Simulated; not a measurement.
# CuAs, r2SCAN: a self-consistent calculation at fixed positions

Program: an electronic-structure code (development build), plane waves with its own PAW datasets. The cell is a known structure type with other elements put in, at an estimated volume. It was generated, and needn't be a real material.

## Input

Lengths are in Å, energies in eV and positions fractional. Keys for the starting density, mixing and convergence are left out.

```yaml
crystal:
  lattice:
    - [3.29202321, 0.0, 0.0]
    - [-1.64601161, 2.85097961, 0.0]
    - [0.0, 0.0, 3.2172045]
  atoms:
    - { symbol: Cu, position: [0.0, 0.0, 0.0] }
    - { symbol: As, position: [0.66667, 0.33333, 0.5] }
kpoints:
  mp_grid: { grid: [6, 6, 6], shift: [0.0, 0.0, 0.0] }
magnetization:
  spin_polarized: false
scf:
  occupations: { method: fermi_dirac }
  lower_state_search: "off"
hamiltonian:
  pseudopotentials: { kind: paw }
  xc: r2scan
basis:
  ecutwfc: 500
```

## Result

- Free energy: -11495.1341 eV per cell, -5747.5670 eV per atom (its zero depends on the PAW datasets)
- Energy extrapolated to zero smearing: -11495.1176 eV per cell
- Valence electrons: 34
- k-points at the start of the run: 28
- Spin: not polarised

Electrons near each atom are the smooth valence density's integral over a sphere (radii in Å: Cu 1.40, As 1.40). The spheres may overlap, only waves up to 11 Å⁻¹ are summed, and the values aren't ionic charges.

| Atom | Electrons |
|---|---|
| Cu 1 | 18.75 |
| As 2 | 14.24 |

Long-wave Fourier components of the smooth valence density, as its integral over the cell times exp(-iG·r), in electrons:

| h k l | d, Å | Re | Im |
|---|---|---|---|
| 0 0 1 | 3.217 | 4.49 | 0.00 |
| 0 1 0 | 2.851 | 9.37 | -8.39 |
| 1 0 0 | 2.851 | 9.37 | 8.39 |
| 1 -1 0 | 2.851 | 9.37 | -8.39 |
| 1 0 1 | 2.134 | 15.7 | -6.59 |
| 1 0 -1 | 2.134 | 15.7 | -6.59 |
| 0 1 1 | 2.134 | 15.7 | 6.59 |
| 0 1 -1 | 2.134 | 15.7 | 6.59 |
| 1 -1 1 | 2.134 | 15.7 | 6.59 |
| 1 -1 -1 | 2.134 | 15.7 | 6.59 |
| 1 1 0 | 1.646 | 15.3 | 0.00 |
| 2 -1 0 | 1.646 | 15.3 | 0.00 |
| 1 -2 0 | 1.646 | 15.3 | 0.00 |
| 0 0 2 | 1.609 | 14.9 | 0.00 |

This state isn't known to be the ground state.
